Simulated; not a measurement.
# Zr2C2Ge8, a composed functional: a self-consistent calculation at fixed positions

Program: an electronic-structure code (development build), plane waves with its own PAW datasets. The cell is a known structure type with other elements put in, at an estimated volume. It was generated, and needn't be a real material.

## Input

Lengths are in Å, energies in eV and positions fractional. Keys for the starting density, mixing and convergence are left out.

```yaml
crystal:
  lattice:
    - [0.0, 5.428211, 0.0]
    - [5.428211, 0.0, 0.0]
    - [2.714105, 2.714105, -6.035134]
  atoms:
    - { symbol: Zr, position: [0.5, 0.5, 0.0] }
    - { symbol: Zr, position: [0.25, 0.75, 0.5] }
    - { symbol: C, position: [0.0, 0.0, 0.0] }
    - { symbol: C, position: [0.75, 0.25, 0.5] }
    - { symbol: Ge, position: [0.2333, 0.3355, 0.8456] }
    - { symbol: Ge, position: [0.0855, 0.1711, 0.3456] }
    - { symbol: Ge, position: [0.9211, 0.8189, 0.8456] }
    - { symbol: Ge, position: [0.5689, 0.4833, 0.3456] }
    - { symbol: Ge, position: [0.5167, 0.9145, 0.6544] }
    - { symbol: Ge, position: [0.6645, 0.0789, 0.1544] }
    - { symbol: Ge, position: [0.8289, 0.4311, 0.6544] }
    - { symbol: Ge, position: [0.1811, 0.7667, 0.1544] }
kpoints:
  mp_grid: { grid: [4, 4, 3], shift: [0.5, 0.5, 0.0] }
magnetization:
  spin_polarized: false
scf:
  occupations: { method: fermi_dirac }
  lower_state_search: "off"
hamiltonian:
  pseudopotentials: { kind: paw }
  xc: { exchange: r2scan, correlation: pbe }
basis:
  ecutwfc: 500
```

## Result

- Free energy: -43301.9423 eV per cell, -3608.4952 eV per atom (its zero depends on the PAW datasets)
- Energy extrapolated to zero smearing: -43301.8609 eV per cell
- Valence electrons: 144
- k-points at the start of the run: 24
- Spin: not polarised

Electrons near each atom are the smooth valence density's integral over a sphere (radii in Å: Zr 1.40, C 1.06, Ge 1.40). The spheres may overlap, only waves up to 11 Å⁻¹ are summed, and the values aren't ionic charges.

| Atom | Electrons |
|---|---|
| Zr 1 | 10.88 |
| Zr 2 | 10.88 |
| C 3 | 4.30 |
| C 4 | 4.30 |
| Ge 5 | 13.49 |
| Ge 6 | 13.49 |
| Ge 7 | 13.50 |
| Ge 8 | 13.50 |
| Ge 9 | 13.49 |
| Ge 10 | 13.49 |
| Ge 11 | 13.50 |
| Ge 12 | 13.50 |

Long-wave Fourier components of the smooth valence density, as its integral over the cell times exp(-iG·r), in electrons:

| h k l | d, Å | Re | Im |
|---|---|---|---|
| 0 1 0 | 4.951 | -1.99 | 1.99 |
| 0 1 1 | 4.951 | -1.99 | -1.99 |
| 1 0 0 | 4.951 | -1.99 | -1.99 |
| 1 0 1 | 4.951 | -1.99 | 1.99 |
| 1 1 0 | 3.239 | 17.1 | 0.00 |
| 1 1 2 | 3.239 | 17.0 | 0.00 |
| 1 -1 1 | 3.239 | 17.1 | 0.00 |
| 1 -1 -1 | 3.239 | 17.1 | 0.00 |
| 1 0 -1 | 3.232 | 9.38 | -9.38 |
| 0 1 2 | 3.232 | 9.38 | -9.38 |
| 0 1 -1 | 3.232 | 9.38 | 9.38 |
| 1 0 2 | 3.232 | 9.37 | 9.37 |
| 0 0 2 | 3.018 | -11.0 | 0.00 |
| 0 2 1 | 2.714 | -35.1 | 0.00 |

This state isn't known to be the ground state.
